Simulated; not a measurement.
# Tl2La4, a composed functional: a self-consistent calculation at fixed positions

Program: an electronic-structure code (development build), plane waves with its own PAW datasets. The cell is a known structure type with other elements put in, at an estimated volume. It was generated, and needn't be a real material.

## Input

Lengths are in Å, energies in eV and positions fractional. Keys for the starting density, mixing and convergence are left out.

```yaml
crystal:
  lattice:
    - [2.796904, 4.844378, 0.0]
    - [-2.796904, 4.844378, 0.0]
    - [0.0, 0.0, 6.978013]
  atoms:
    - { symbol: Tl, position: [0.3333, 0.3334, 0.25] }
    - { symbol: Tl, position: [0.6666, 0.6667, 0.75] }
    - { symbol: La, position: [0.3333, 0.3334, 0.75] }
    - { symbol: La, position: [0.6666, 0.6667, 0.25] }
    - { symbol: La, position: [0.0, 0.0, 0.0] }
    - { symbol: La, position: [0.0, 0.0, 0.5] }
kpoints:
  mp_grid: { grid: [4, 4, 3], shift: [0.0, 0.0, 0.0] }
magnetization:
  spin_polarized: false
scf:
  occupations: { method: fermi_dirac }
  lower_state_search: "off"
hamiltonian:
  pseudopotentials: { kind: paw }
  xc: { exchange: r2scan, correlation: pbe }
basis:
  ecutwfc: 500
```

## Result

- Free energy: -47971.7773 eV per cell, -7995.2962 eV per atom (its zero depends on the PAW datasets)
- Energy extrapolated to zero smearing: -47971.6600 eV per cell
- Valence electrons: 70
- k-points at the start of the run: 14
- Spin: not polarised

Electrons near each atom are the smooth valence density's integral over a sphere (radii in Å: Tl 1.40, La 1.40). The spheres may overlap, only waves up to 11 Å⁻¹ are summed, and the values aren't ionic charges.

| Atom | Electrons |
|---|---|
| Tl 1 | 11.45 |
| Tl 2 | 11.45 |
| La 3 | 8.25 |
| La 4 | 8.25 |
| La 5 | 8.25 |
| La 6 | 8.25 |

Long-wave Fourier components of the smooth valence density, as its integral over the cell times exp(-iG·r), in electrons:

| h k l | d, Å | Re | Im |
|---|---|---|---|
| 0 1 0 | 4.844 | -3.01 | 0.01 |
| 1 0 0 | 4.844 | -3.01 | -0.01 |
| 1 1 0 | 4.844 | -3.00 | 0.00 |
| 0 1 1 | 3.979 | -5.41 | 0.00 |
| 0 1 -1 | 3.979 | 5.41 | 0.00 |
| 1 0 1 | 3.979 | -5.41 | 0.00 |
| 1 0 -1 | 3.979 | 5.41 | 0.00 |
| 1 1 1 | 3.979 | 5.41 | 0.00 |
| 1 1 -1 | 3.979 | -5.41 | 0.00 |
| 0 0 2 | 3.489 | -16.3 | 0.00 |
| 0 1 2 | 2.831 | 17.0 | 0.00 |
| 0 1 -2 | 2.831 | 17.0 | 0.00 |
| 1 0 2 | 2.831 | 17.0 | 0.00 |
| 1 0 -2 | 2.831 | 17.0 | 0.00 |

This state isn't known to be the ground state.
